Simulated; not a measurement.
# SeClC2N2, a composed functional: a self-consistent calculation at fixed positions

Program: an electronic-structure code (development build), plane waves with its own PAW datasets. The system is an isolated atom, molecule or cluster in a periodic box.

## Input

Lengths are in Å, energies in eV and positions fractional. Keys for the starting density, mixing and convergence are left out.

```yaml
crystal:
  lattice:
    - [9.206548, 0.0, 0.0]
    - [0.0, 10.951125, 0.0]
    - [0.0, 0.0, 12.728785]
  atoms:
    - { symbol: Se, position: [0.493573883, 0.525244641, 0.493460923] }
    - { symbol: Cl, position: [0.41393092, 0.347989334, 0.485454514] }
    - { symbol: C, position: [0.501065544, 0.599905601, 0.621898896] }
    - { symbol: "N", position: [0.506275944, 0.648509844, 0.700609708] }
    - { symbol: C, position: [0.552411081, 0.602592264, 0.375424916] }
    - { symbol: "N", position: [0.58606908, 0.652010666, 0.299390292] }
kpoints:
  mp_grid: { grid: [1, 1, 1], shift: [0.0, 0.0, 0.0] }
magnetization:
  spin_polarized: false
scf:
  occupations: { method: fermi_dirac }
  lower_state_search: "off"
hamiltonian:
  pseudopotentials: { kind: paw }
  xc: { exchange: r2scan, correlation: pbe }
total_charge: 1
basis:
  ecutwfc: 500
```

## Result

- Free energy: -7820.4623 eV per cell, -1303.4104 eV per atom (its zero depends on the PAW datasets)
- Energy extrapolated to zero smearing: -7820.4610 eV per cell
- Valence electrons: 40
- k-points at the start of the run: 1
- Spin: not polarised

Electrons near each atom are the smooth valence density's integral over a sphere (radii in Å: Se 1.40, Cl 1.28, C 1.06, N 1.02). The spheres may overlap, only waves up to 11 Å⁻¹ are summed, and the values aren't ionic charges.

| Atom | Electrons |
|---|---|
| Se 1 | 15.68 |
| Cl 2 | 6.14 |
| C 3 | 4.80 |
| N 4 | 5.21 |
| C 5 | 4.76 |
| N 6 | 5.16 |

Long-wave Fourier components of the smooth valence density, as its integral over the cell times exp(-iG·r), in electrons:

| h k l | d, Å | Re | Im |
|---|---|---|---|
| 0 0 1 | 12.729 | -29.9 | -1.25 |
| 0 1 0 | 10.951 | -30.2 | 9.42 |
| 1 0 0 | 9.207 | -36.1 | 0.06 |
| 0 1 1 | 8.302 | 23.6 | -1.80 |
| 0 1 -1 | 8.302 | 24.1 | -3.51 |
| 1 0 1 | 7.460 | 29.7 | 2.37 |
| 1 0 -1 | 7.460 | 24.5 | 1.72 |
| 1 1 0 | 7.047 | 22.4 | -9.11 |
| 1 -1 0 | 7.047 | 32.7 | 9.06 |
| 0 0 2 | 6.364 | 12.4 | 2.21 |
| 1 1 1 | 6.165 | -19.4 | 3.87 |
| 1 1 -1 | 6.165 | -17.7 | -0.23 |
| 1 -1 1 | 6.165 | -27.6 | -6.91 |
| 1 -1 -1 | 6.165 | -22.9 | -1.62 |

This state isn't known to be the ground state.
